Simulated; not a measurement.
# VMn, a composed functional: a self-consistent calculation at fixed positions

Program: an electronic-structure code (development build), plane waves with its own PAW datasets. The system is an isolated atom, molecule or cluster in a periodic box.

## Input

Lengths are in Å, energies in eV and positions fractional. Keys for the starting density, mixing and convergence are left out.

```yaml
crystal:
  lattice:
    - [10.087291, 0.0, 0.0]
    - [0.0, 8.463968, 0.0]
    - [0.0, 0.0, 11.33095]
  atoms:
    - { symbol: V, position: [0.617121694, 0.520191125, 0.651152959], spin: 3.0 }
    - { symbol: Mn, position: [0.382878306, 0.479808875, 0.348847041], spin: -5.0 }
kpoints:
  mp_grid: { grid: [1, 1, 1], shift: [0.0, 0.0, 0.0] }
magnetization:
  spin_polarized: true
scf:
  occupations: { method: fermi_dirac, width: 0.092 }
hamiltonian:
  pseudopotentials: { kind: paw }
  xc: { exchange: slater, correlation: vwn5 }
basis:
  ecutwfc: 420
```

## Result

- Free energy: -6690.8209 eV per cell, -3345.4105 eV per atom (its zero depends on the PAW datasets)
- Energy extrapolated to zero smearing: -6690.6753 eV per cell
- Valence electrons: 28
- k-points at the start of the run: 1
- Spin: collinear
- Total spin moment of the cell: about 0.0 μB

Electrons near each atom are the smooth valence density's integral over a sphere (radii in Å: V 1.40, Mn 1.40). The spheres may overlap, only waves up to 11 Å⁻¹ are summed, and the values aren't ionic charges. The spin moments are the program's own, from other spheres that don't overlap.

| Atom | Electrons | Spin moment, μB |
|---|---|---|
| V 1 | 11.63 | 4.26 |
| Mn 2 | 13.60 | -4.85 |

Long-wave Fourier components of the smooth valence density, as its integral over the cell times exp(-iG·r), in electrons:

| h k l | d, Å | Re | Im |
|---|---|---|---|
| 0 0 1 | 11.331 | -15.7 | -1.71 |
| 1 0 0 | 10.087 | -19.8 | -1.41 |
| 0 1 0 | 8.464 | -26.0 | -0.26 |
| 1 0 1 | 7.534 | -2.88 | 2.07 |
| 1 0 -1 | 7.534 | 25.2 | -0.44 |
| 0 1 1 | 6.781 | 12.0 | 1.80 |
| 0 1 -1 | 6.781 | 17.2 | -1.50 |
| 1 1 0 | 6.484 | 16.3 | 1.55 |
| 1 -1 0 | 6.484 | 20.6 | 1.17 |
| 0 0 2 | 5.665 | -7.79 | 1.92 |
| 1 1 1 | 5.628 | 5.74 | -1.97 |
| 1 1 -1 | 5.628 | -24.2 | 0.17 |
| 1 -1 1 | 5.628 | -0.35 | -2.02 |
| 1 -1 -1 | 5.628 | -22.9 | 0.67 |

A later search on this cell and these settings reached a state 14 meV per atom lower, so the state above isn't the ground state.
